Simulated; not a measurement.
# Cu2As2O7, RPBE: a self-consistent calculation at fixed positions

Program: an electronic-structure code (development build), plane waves with its own PAW datasets. The cell is strained, with displaced atoms. It was generated, and needn't be a real material.

## Input

Lengths are in Å, energies in eV and positions fractional. Keys for the starting density, mixing and convergence are left out.

```yaml
crystal:
  lattice:
    - [3.652262, 4.154444, -0.037312]
    - [3.604277, -4.113293, 0.020484]
    - [1.729112, 0.041632, -4.631465]
  atoms:
    - { symbol: Cu, position: [0.308388, 0.691244, 0.512543] }
    - { symbol: Cu, position: [0.69849, 0.313094, 0.48824] }
    - { symbol: As, position: [0.233076, 0.222808, 0.077689] }
    - { symbol: As, position: [0.772192, 0.790069, 0.922633] }
    - { symbol: O, position: [0.002309, 0.998517, 0.021142] }
    - { symbol: O, position: [0.405604, 0.406663, 0.773786] }
    - { symbol: O, position: [0.636265, 0.614998, 0.226806] }
    - { symbol: O, position: [0.425053, 0.061511, 0.304314] }
    - { symbol: O, position: [0.968721, 0.662529, 0.679676] }
    - { symbol: O, position: [0.590454, 0.952269, 0.701351] }
    - { symbol: O, position: [0.05193, 0.446155, 0.302932] }
kpoints:
  mp_grid: { grid: [4, 4, 4], shift: [0.0, 0.0, 0.0] }
magnetization:
  spin_polarized: false
scf:
  occupations: { method: fermi_dirac }
  lower_state_search: "off"
hamiltonian:
  pseudopotentials: { kind: paw }
  xc: rpbe
basis:
  ecutwfc: 420
```

## Result

- Free energy: -26958.8886 eV per cell, -2450.8081 eV per atom (its zero depends on the PAW datasets)
- Energy extrapolated to zero smearing: -26958.7832 eV per cell
- Valence electrons: 110
- k-points at the start of the run: 36
- Spin: not polarised

Electrons near each atom are the smooth valence density's integral over a sphere (radii in Å: Cu 1.40, As 1.40, O 0.95). The spheres may overlap, only waves up to 11 Å⁻¹ are summed, and the values aren't ionic charges.

| Atom | Electrons |
|---|---|
| Cu 1 | 18.83 |
| Cu 2 | 18.82 |
| As 3 | 15.65 |
| As 4 | 16.43 |
| O 5 | 5.80 |
| O 6 | 5.90 |
| O 7 | 5.98 |
| O 8 | 5.58 |
| O 9 | 5.74 |
| O 10 | 5.62 |
| O 11 | 5.52 |

Long-wave Fourier components of the smooth valence density, as its integral over the cell times exp(-iG·r), in electrons:

| h k l | d, Å | Re | Im |
|---|---|---|---|
| 1 0 0 | 5.263 | -9.95 | 0.96 |
| 0 1 0 | 5.233 | -8.35 | 3.03 |
| 0 0 1 | 4.627 | -12.4 | -0.81 |
| 1 -1 0 | 4.133 | 1.69 | -1.70 |
| 1 0 1 | 4.093 | 7.41 | -1.50 |
| 0 1 1 | 4.030 | 4.31 | 0.34 |
| 1 1 0 | 3.396 | -0.36 | 4.03 |
| 1 1 1 | 3.359 | -53.6 | 3.39 |
| 1 -1 1 | 3.104 | 45.8 | 2.33 |
| 0 1 -1 | 3.088 | 31.2 | -2.61 |
| 1 0 -1 | 3.073 | 22.2 | 0.98 |
| 1 -1 -1 | 3.062 | 51.4 | -0.20 |
| 2 0 0 | 2.632 | -22.4 | -0.16 |
| 2 0 1 | 2.627 | -2.39 | 0.95 |

This state isn't known to be the ground state.
